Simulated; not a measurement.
# Cs3Br3, a composed functional: a self-consistent calculation at fixed positions

Program: an electronic-structure code (development build), plane waves with its own PAW datasets. The cell is a known structure type with other elements put in, then strained and with its atoms displaced. It was generated, and needn't be a real material.

## Input

Lengths are in Å, energies in eV and positions fractional. Keys for the starting density, mixing and convergence are left out.

```yaml
crystal:
  lattice:
    - [2.378683, 4.117549, -0.047842]
    - [-4.759514, 0.001228, -0.047745]
    - [0.1312, -0.227552, 12.80234]
  atoms:
    - { symbol: Cs, position: [0.992903, 0.982529, 0.433506] }
    - { symbol: Cs, position: [0.981728, 0.977066, 0.76947] }
    - { symbol: Cs, position: [0.016788, 0.010934, 0.108268] }
    - { symbol: Br, position: [0.715703, 0.373716, 0.58962] }
    - { symbol: Br, position: [0.639733, 0.330912, 0.944386] }
    - { symbol: Br, position: [0.604632, 0.307333, 0.261662] }
kpoints:
  mp_grid: { grid: [5, 5, 2], shift: [0.5, 0.0, 0.0] }
magnetization:
  spin_polarized: false
scf:
  occupations: { method: fermi_dirac }
  lower_state_search: "off"
hamiltonian:
  pseudopotentials: { kind: paw }
  xc: { exchange: rpbe, correlation: vwn5 }
basis:
  ecutwfc: 420
```

## Result

- Free energy: -25731.7033 eV per cell, -4288.6172 eV per atom (its zero depends on the PAW datasets)
- Energy extrapolated to zero smearing: -25731.7033 eV per cell
- Valence electrons: 48
- k-points at the start of the run: 26
- Spin: not polarised

Electrons near each atom are the smooth valence density's integral over a sphere (radii in Å: Cs 1.40, Br 1.40). The spheres may overlap, only waves up to 11 Å⁻¹ are summed, and the values aren't ionic charges.

| Atom | Electrons |
|---|---|
| Cs 1 | 6.75 |
| Cs 2 | 6.73 |
| Cs 3 | 6.76 |
| Br 4 | 6.19 |
| Br 5 | 6.18 |
| Br 6 | 6.20 |

Long-wave Fourier components of the smooth valence density, as its integral over the cell times exp(-iG·r), in electrons:

| h k l | d, Å | Re | Im |
|---|---|---|---|
| 0 0 1 | 12.794 | 0.03 | -1.19 |
| 0 0 2 | 6.397 | 0.65 | -0.64 |
| 0 0 3 | 4.265 | -1.68 | -0.53 |
| 1 -1 0 | 4.120 | 9.13 | -13.1 |
| 0 1 0 | 4.120 | 7.50 | -10.7 |
| 1 0 0 | 4.116 | 7.04 | 11.1 |
| 0 1 -1 | 3.962 | 2.42 | -0.20 |
| 1 0 -1 | 3.959 | -0.15 | -2.94 |
| 1 -1 -1 | 3.922 | 1.47 | 0.45 |
| 1 -1 1 | 3.922 | -0.33 | -1.03 |
| 0 1 1 | 3.882 | -1.07 | -2.30 |
| 1 0 1 | 3.879 | -3.13 | 0.63 |
| 0 1 -2 | 3.521 | -1.07 | -1.50 |
| 1 0 -2 | 3.518 | -0.05 | 2.36 |

This state isn't known to be the ground state.
